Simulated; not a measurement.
# Sr2I4P4, a composed functional: a self-consistent calculation at fixed positions

Program: an electronic-structure code (development build), plane waves with its own PAW datasets. The cell is a known structure type with other elements put in, at an estimated volume. It was generated, and needn't be a real material.

## Input

Lengths are in Å, energies in eV and positions fractional. Keys for the starting density, mixing and convergence are left out.

```yaml
crystal:
  lattice:
    - [2.261419, 3.916891, 0.0]
    - [-2.261419, 3.916891, 0.0]
    - [0.0, 0.0, 19.675366]
  atoms:
    - { symbol: Sr, position: [0.0, 0.0, 0.5] }
    - { symbol: Sr, position: [0.0, 0.0, 0.0] }
    - { symbol: I, position: [0.6667, 0.6666, 0.32753] }
    - { symbol: I, position: [0.3334, 0.3333, 0.82753] }
    - { symbol: I, position: [0.6667, 0.6666, 0.17247] }
    - { symbol: I, position: [0.3333, 0.3333, 0.67247] }
    - { symbol: P, position: [0.3333, 0.3334, 0.39116] }
    - { symbol: P, position: [0.6666, 0.6667, 0.89116] }
    - { symbol: P, position: [0.3333, 0.3334, 0.10884] }
    - { symbol: P, position: [0.6667, 0.6667, 0.60884] }
kpoints:
  mp_grid: { grid: [5, 5, 1], shift: [0.0, 0.0, 0.0] }
magnetization:
  spin_polarized: false
scf:
  occupations: { method: fermi_dirac, width: 0.019 }
  lower_state_search: "off"
hamiltonian:
  pseudopotentials: { kind: paw }
  xc:
    exchange: { pbe: { weight: 1.0, kappa: 0.695, mu: 0.1895 } }
    correlation: pbe
basis:
  ecutwfc: 420
```

## Result

- Free energy: -39975.0358 eV per cell, -3997.5036 eV per atom (its zero depends on the PAW datasets)
- Energy extrapolated to zero smearing: -39975.0111 eV per cell
- Valence electrons: 108
- k-points at the start of the run: 9
- Spin: not polarised

Electrons near each atom are the smooth valence density's integral over a sphere (radii in Å: Sr 1.40, I 1.40, P 1.39). The spheres may overlap, only waves up to 11 Å⁻¹ are summed, and the values aren't ionic charges.

| Atom | Electrons |
|---|---|
| Sr 1 | 7.94 |
| Sr 2 | 7.94 |
| I 3 | 14.96 |
| I 4 | 14.96 |
| I 5 | 14.96 |
| I 6 | 14.96 |
| P 7 | 4.11 |
| P 8 | 4.11 |
| P 9 | 4.11 |
| P 10 | 4.11 |

Long-wave Fourier components of the smooth valence density, as its integral over the cell times exp(-iG·r), in electrons:

| h k l | d, Å | Re | Im |
|---|---|---|---|
| 0 0 2 | 9.838 | -14.3 | 0.00 |
| 0 0 4 | 4.919 | -18.8 | 0.00 |
| 0 1 0 | 3.917 | -18.0 | -0.01 |
| 1 1 0 | 3.917 | -18.0 | 0.00 |
| 1 0 0 | 3.917 | -18.0 | 0.00 |
| 0 1 1 | 3.841 | 30.9 | 0.01 |
| 0 1 -1 | 3.841 | -30.9 | -0.01 |
| 1 1 1 | 3.841 | -30.9 | -0.01 |
| 1 1 -1 | 3.841 | 30.9 | 0.01 |
| 1 0 1 | 3.841 | 30.9 | -0.01 |
| 1 0 -1 | 3.841 | -30.9 | 0.01 |
| 0 1 2 | 3.639 | 23.1 | 0.01 |
| 0 1 -2 | 3.639 | 23.1 | 0.01 |
| 1 1 2 | 3.639 | 23.1 | 0.01 |

This state isn't known to be the ground state.
